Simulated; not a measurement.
# KF, a composed functional: a self-consistent calculation at fixed positions

Program: an electronic-structure code (development build), plane waves with its own PAW datasets. The cell is a known structure type with other elements put in, at an estimated volume. It was generated, and needn't be a real material.

## Input

Lengths are in Å, energies in eV and positions fractional. Keys for the starting density, mixing and convergence are left out.

```yaml
crystal:
  lattice:
    - [0.0, 2.684571, 2.684571]
    - [2.684571, 0.0, 2.684571]
    - [2.684571, 2.684571, 0.0]
  atoms:
    - { symbol: K, position: [0.0, 0.0, 0.0] }
    - { symbol: F, position: [0.5, 0.5, 0.5] }
kpoints:
  mp_grid: { grid: [6, 6, 6], shift: [0.0, 0.0, 0.0] }
magnetization:
  spin_polarized: false
scf:
  occupations: { method: gaussian, width: 0.209 }
  lower_state_search: "off"
hamiltonian:
  pseudopotentials: { kind: paw }
  xc: { exchange: r2scan, correlation: pbesol }
basis:
  ecutwfc: 500
```

## Result

- Free energy: -2360.0464 eV per cell, -1180.0232 eV per atom (its zero depends on the PAW datasets)
- Energy extrapolated to zero smearing: -2360.0464 eV per cell
- Valence electrons: 16
- k-points at the start of the run: 16
- Spin: not polarised

Electrons near each atom are the smooth valence density's integral over a sphere (radii in Å: K 1.40, F 0.96). The spheres may overlap, only waves up to 11 Å⁻¹ are summed, and the values aren't ionic charges.

| Atom | Electrons |
|---|---|
| K 1 | 7.86 |
| F 2 | 6.74 |

Long-wave Fourier components of the smooth valence density, as its integral over the cell times exp(-iG·r), in electrons:

| h k l | d, Å | Re | Im |
|---|---|---|---|
| 1 1 1 | 3.100 | -0.50 | 0.00 |
| 0 0 1 | 3.100 | -0.50 | 0.00 |
| 0 1 0 | 3.100 | -0.50 | 0.00 |
| 1 0 0 | 3.100 | -0.50 | 0.00 |
| 0 1 1 | 2.685 | 9.81 | 0.00 |
| 1 0 1 | 2.685 | 9.81 | 0.00 |
| 1 1 0 | 2.685 | 9.81 | 0.00 |
| 1 1 2 | 1.898 | 6.39 | 0.00 |
| 1 2 1 | 1.898 | 6.39 | 0.00 |
| 1 -1 0 | 1.898 | 6.39 | 0.00 |
| 2 1 1 | 1.898 | 6.39 | 0.00 |
| 0 1 -1 | 1.898 | 6.39 | 0.00 |
| 1 0 -1 | 1.898 | 6.39 | 0.00 |
| 2 2 1 | 1.619 | -1.22 | 0.00 |

This state isn't known to be the ground state.
